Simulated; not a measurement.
# Ru2Y2Br4LiPtGa2, r2SCAN: a self-consistent calculation at fixed positions

Program: an electronic-structure code (development build), plane waves with its own PAW datasets. The cell is a stack of two films. It was generated, and needn't be a real material.

## Input

Lengths are in Å, energies in eV and positions fractional. Keys for the starting density, mixing and convergence are left out.

```yaml
crystal:
  lattice:
    - [4.197486, -0.066696, 0.032276]
    - [2.156502, -3.568472, 0.019336]
    - [0.142679, -0.016325, 18.479061]
  atoms:
    - { symbol: Ru, position: [0.502806, 0.109127, 0.320365] }
    - { symbol: Ru, position: [0.859553, 0.418928, 0.707719] }
    - { symbol: "Y", position: [0.187587, 0.759535, 0.12601] }
    - { symbol: "Y", position: [0.196796, 0.778096, 0.5163] }
    - { symbol: Br, position: [0.509879, 0.092294, 0.188619] }
    - { symbol: Br, position: [0.83402, 0.417755, 0.576194] }
    - { symbol: Br, position: [0.491149, 0.108737, 0.4538] }
    - { symbol: Br, position: [0.848153, 0.430514, 0.063924] }
    - { symbol: Li, position: [0.771225, 0.161796, 0.918512] }
    - { symbol: Pt, position: [0.089992, 0.510362, 0.821411] }
    - { symbol: Ga, position: [0.131511, 0.457245, 0.964885] }
    - { symbol: Ga, position: [0.420339, 0.858988, 0.868855] }
kpoints:
  mp_grid: { grid: [5, 5, 1], shift: [0.5, 0.0, 0.0] }
magnetization:
  spin_polarized: false
scf:
  occupations: { method: methfessel_paxton, width: 0.0264 }
  lower_state_search: "off"
hamiltonian:
  pseudopotentials: { kind: paw }
  xc: r2scan
basis:
  ecutwfc: 500
```

## Result

- Free energy: -50990.6941 eV per cell, -4249.2245 eV per atom (its zero depends on the PAW datasets)
- Energy extrapolated to zero smearing: -50990.6943 eV per cell
- Valence electrons: 129
- k-points at the start of the run: 13
- Spin: not polarised

Electrons near each atom are the smooth valence density's integral over a sphere (radii in Å: Ru 1.40, Y 1.40, Br 1.40, Li 1.40, Pt 1.40, Ga 1.40). The spheres may overlap, only waves up to 11 Å⁻¹ are summed, and the values aren't ionic charges.

| Atom | Electrons |
|---|---|
| Ru 1 | 14.84 |
| Ru 2 | 14.84 |
| Y 3 | 9.18 |
| Y 4 | 9.21 |
| Br 5 | 6.46 |
| Br 6 | 6.52 |
| Br 7 | 6.45 |
| Br 8 | 6.54 |
| Li 9 | 3.06 |
| Pt 10 | 17.10 |
| Ga 11 | 12.31 |
| Ga 12 | 12.18 |

Long-wave Fourier components of the smooth valence density, as its integral over the cell times exp(-iG·r), in electrons:

| h k l | d, Å | Re | Im |
|---|---|---|---|
| 0 0 1 | 18.477 | 13.8 | 16.3 |
| 0 0 2 | 9.239 | -3.27 | 14.8 |
| 0 0 3 | 6.159 | -13.6 | 1.89 |
| 0 0 4 | 4.619 | -4.75 | -9.70 |
| 0 0 5 | 3.696 | -19.0 | 7.99 |
| 1 1 0 | 3.660 | -23.8 | 0.14 |
| 1 1 1 | 3.600 | 11.6 | -3.85 |
| 1 1 -1 | 3.580 | -29.1 | 6.96 |
| 1 0 0 | 3.558 | 5.82 | -13.6 |
| 0 1 0 | 3.534 | -14.7 | -3.54 |
| 1 0 1 | 3.502 | 8.73 | 12.3 |
| 1 0 -1 | 3.486 | 11.7 | -35.7 |
| 0 1 1 | 3.472 | -17.5 | -22.8 |
| 0 1 -1 | 3.470 | -8.57 | 34.3 |

This state isn't known to be the ground state.
